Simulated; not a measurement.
# Zr4S4, PBE: a self-consistent calculation at fixed positions

Program: an electronic-structure code (development build), plane waves with its own PAW datasets. The cell is strained, with displaced atoms. It was generated, and needn't be a real material.

## Input

Lengths are in Å, energies in eV and positions fractional. Keys for the starting density, mixing and convergence are left out.

```yaml
crystal:
  lattice:
    - [-2.479914, 2.461474, 4.99892]
    - [2.520919, -2.533895, 5.055633]
    - [2.572411, 2.569679, -0.007854]
  atoms:
    - { symbol: Zr, position: [0.997683, 0.986514, 0.002609] }
    - { symbol: Zr, position: [5.5e-05, 0.521217, 0.499324] }
    - { symbol: Zr, position: [0.483175, 0.98735, 0.486267] }
    - { symbol: Zr, position: [0.484283, 0.515364, 0.998717] }
    - { symbol: S, position: [0.235818, 0.23664, 0.018031] }
    - { symbol: S, position: [0.252886, 0.75499, 0.490638] }
    - { symbol: S, position: [0.756992, 0.260779, 0.512739] }
    - { symbol: S, position: [0.748404, 0.737447, 0.994805] }
kpoints:
  mp_grid: { grid: [3, 3, 5], shift: [0.0, 0.5, 0.5] }
magnetization:
  spin_polarized: false
scf:
  occupations: { method: fermi_dirac }
  lower_state_search: "off"
hamiltonian:
  pseudopotentials: { kind: paw }
  xc: pbe
basis:
  ecutwfc: 420
```

## Result

- Free energy: -20353.7615 eV per cell, -2544.2202 eV per atom (its zero depends on the PAW datasets)
- Energy extrapolated to zero smearing: -20353.6842 eV per cell
- Valence electrons: 72
- k-points at the start of the run: 23
- Spin: not polarised

Electrons near each atom are the smooth valence density's integral over a sphere (radii in Å: Zr 1.40, S 1.32). The spheres may overlap, only waves up to 11 Å⁻¹ are summed, and the values aren't ionic charges.

| Atom | Electrons |
|---|---|
| Zr 1 | 10.40 |
| Zr 2 | 10.42 |
| Zr 3 | 10.41 |
| Zr 4 | 10.37 |
| S 5 | 5.79 |
| S 6 | 6.03 |
| S 7 | 5.70 |
| S 8 | 5.90 |

Long-wave Fourier components of the smooth valence density, as its integral over the cell times exp(-iG·r), in electrons:

| h k l | d, Å | Re | Im |
|---|---|---|---|
| 0 1 0 | 5.826 | -0.09 | 3.89 |
| 1 0 0 | 5.739 | 0.62 | -1.85 |
| 1 1 0 | 5.027 | 0.24 | -1.45 |
| 0 0 1 | 3.636 | -0.01 | -0.95 |
| 1 -1 0 | 3.534 | -0.10 | -0.60 |
| 0 1 -1 | 3.087 | 0.09 | 0.55 |
| 0 1 1 | 3.082 | 0.15 | -0.91 |
| 1 0 -1 | 3.076 | 0.97 | -0.19 |
| 1 0 1 | 3.067 | -0.73 | 0.50 |
| 1 2 0 | 3.047 | -0.60 | -1.57 |
| 2 1 0 | 3.009 | -0.41 | 2.56 |
| 1 1 -1 | 2.952 | 13.1 | -0.12 |
| 1 1 1 | 2.940 | 12.8 | 1.38 |
| 0 2 0 | 2.913 | 12.5 | -1.09 |

This state isn't known to be the ground state.
